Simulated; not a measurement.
# Li4Se2, PBE: a self-consistent calculation at fixed positions

Program: an electronic-structure code (development build), plane waves with its own PAW datasets. The cell is strained, with displaced atoms. It was generated, and needn't be a real material.

## Input

Lengths are in Å, energies in eV and positions fractional. Keys for the starting density, mixing and convergence are left out.

```yaml
crystal:
  lattice:
    - [-2.994604, 0.026506, 2.986739]
    - [2.928545, -0.036268, 2.92068]
    - [-0.062774, 5.937067, -0.009762]
  atoms:
    - { symbol: Li, position: [0.043334, 0.497972, 0.245769] }
    - { symbol: Li, position: [0.517413, 0.923357, 0.748428] }
    - { symbol: Li, position: [0.971132, 0.507161, 0.826863] }
    - { symbol: Li, position: [0.51544, 0.9688, 0.264626] }
    - { symbol: Se, position: [0.045205, 0.025968, 0.02103] }
    - { symbol: Se, position: [0.463668, 0.470806, 0.505076] }
kpoints:
  mp_grid: { grid: [4, 4, 3], shift: [0.0, 0.5, 0.0] }
magnetization:
  spin_polarized: false
scf:
  occupations: { method: gaussian, width: 0.1178 }
  lower_state_search: "off"
hamiltonian:
  pseudopotentials: { kind: paw }
  xc: pbe
basis:
  ecutwfc: 420
```

## Result

- Free energy: -11763.8749 eV per cell, -1960.6458 eV per atom (its zero depends on the PAW datasets)
- Energy extrapolated to zero smearing: -11763.8749 eV per cell
- Valence electrons: 44
- k-points at the start of the run: 24
- Spin: not polarised

Electrons near each atom are the smooth valence density's integral over a sphere (radii in Å: Li 1.40, Se 1.40). The spheres may overlap, only waves up to 11 Å⁻¹ are summed, and the values aren't ionic charges.

| Atom | Electrons |
|---|---|
| Li 1 | 3.00 |
| Li 2 | 2.82 |
| Li 3 | 2.86 |
| Li 4 | 2.89 |
| Se 5 | 15.21 |
| Se 6 | 15.14 |

Long-wave Fourier components of the smooth valence density, as its integral over the cell times exp(-iG·r), in electrons:

| h k l | d, Å | Re | Im |
|---|---|---|---|
| 0 0 1 | 5.936 | 0.78 | -1.74 |
| 1 0 0 | 4.229 | -0.27 | -6.44 |
| 0 1 0 | 4.136 | -0.23 | -3.00 |
| 1 0 1 | 3.465 | 23.0 | -2.56 |
| 1 0 -1 | 3.424 | 25.3 | 1.57 |
| 0 1 -1 | 3.421 | 23.0 | 2.09 |
| 0 1 1 | 3.366 | 21.1 | -1.63 |
| 0 0 2 | 2.968 | 14.8 | -1.82 |
| 1 -1 0 | 2.961 | 14.8 | 0.86 |
| 1 1 0 | 2.953 | 12.6 | -0.99 |
| 1 -1 1 | 2.672 | -0.61 | -2.50 |
| 1 1 -1 | 2.648 | -1.32 | -7.70 |
| 1 1 1 | 2.640 | -0.46 | -8.92 |
| 1 -1 -1 | 2.627 | -0.99 | -1.28 |

This state isn't known to be the ground state.
